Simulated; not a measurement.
# Mn2Cl7Rb3, a composed functional: a self-consistent calculation at fixed positions

Program: an electronic-structure code (development build), plane waves with its own PAW datasets. The cell is strained, with displaced atoms. It was generated, and needn't be a real material.

## Input

Lengths are in Å, energies in eV and positions fractional. Keys for the starting density, mixing and convergence are left out.

```yaml
crystal:
  lattice:
    - [-0.028822, 4.920296, 0.067044]
    - [5.161374, -0.028822, 0.046695]
    - [2.446323, 2.273511, -13.371487]
  atoms:
    - { symbol: Mn, position: [0.432314, 0.376754, 0.195099] }
    - { symbol: Mn, position: [0.614738, 0.630628, 0.813965] }
    - { symbol: Cl, position: [0.588318, 0.103573, 0.811045] }
    - { symbol: Cl, position: [0.10526, 0.585488, 0.800071] }
    - { symbol: Cl, position: [0.435636, 0.946116, 0.1905] }
    - { symbol: Cl, position: [0.90348, 0.364243, 0.208784] }
    - { symbol: Cl, position: [0.301064, 0.30359, 0.423763] }
    - { symbol: Cl, position: [0.692809, 0.697103, 0.595417] }
    - { symbol: Cl, position: [0.545234, 0.480837, 0.990468] }
    - { symbol: Rb, position: [0.029685, 0.973797, 0.990648] }
    - { symbol: Rb, position: [0.211605, 0.148885, 0.637602] }
    - { symbol: Rb, position: [0.840988, 0.86804, 0.357595] }
kpoints:
  mp_grid: { grid: [4, 4, 2], shift: [0.5, 0.0, 0.0] }
magnetization:
  spin_polarized: false
scf:
  occupations: { method: methfessel_paxton, width: 0.1232 }
  lower_state_search: "off"
hamiltonian:
  pseudopotentials: { kind: paw }
  xc: { exchange: { slater: 0.31, rpbe: 0.69 }, correlation: lyp }
basis:
  ecutwfc: 420
```

## Result

- Free energy: -24917.4605 eV per cell, -2076.4550 eV per atom (its zero depends on the PAW datasets)
- Energy extrapolated to zero smearing: -24917.4522 eV per cell
- Valence electrons: 106
- k-points at the start of the run: 16
- Spin: not polarised

Electrons near each atom are the smooth valence density's integral over a sphere (radii in Å: Mn 1.40, Cl 1.28, Rb 1.40). The spheres may overlap, only waves up to 11 Å⁻¹ are summed, and the values aren't ionic charges.

| Atom | Electrons |
|---|---|
| Mn 1 | 14.09 |
| Mn 2 | 14.05 |
| Cl 3 | 6.20 |
| Cl 4 | 6.21 |
| Cl 5 | 6.25 |
| Cl 6 | 6.24 |
| Cl 7 | 6.15 |
| Cl 8 | 6.14 |
| Cl 9 | 6.20 |
| Rb 10 | 7.42 |
| Rb 11 | 7.46 |
| Rb 12 | 7.45 |

Long-wave Fourier components of the smooth valence density, as the integral over the cell of the density times exp(-iG·r), in electrons:

| h k l | d, Å | Re | Im |
|---|---|---|---|
| 0 0 1 | 13.423 | 12.2 | 1.04 |
| 0 0 2 | 6.712 | -22.6 | 2.61 |
| 0 1 0 | 5.085 | -11.1 | -2.52 |
| 0 1 1 | 5.051 | -23.2 | -0.84 |
| 1 0 0 | 4.861 | -19.5 | 3.08 |
| 1 0 1 | 4.816 | -15.2 | 3.41 |
| 0 1 -1 | 4.506 | 9.88 | 2.62 |
| 0 0 3 | 4.474 | -17.2 | 5.10 |
| 0 1 2 | 4.436 | -2.37 | 0.62 |
| 1 0 -1 | 4.360 | -0.03 | 2.34 |
| 1 0 2 | 4.263 | 1.92 | 0.05 |
| 0 1 -2 | 3.755 | 21.5 | 2.63 |
| 0 1 3 | 3.687 | 23.2 | 1.77 |
| 1 0 -2 | 3.676 | 22.5 | -5.57 |

This state isn't known to be the ground state. Spin polarisation was switched off, and a magnetic state may lie much lower.
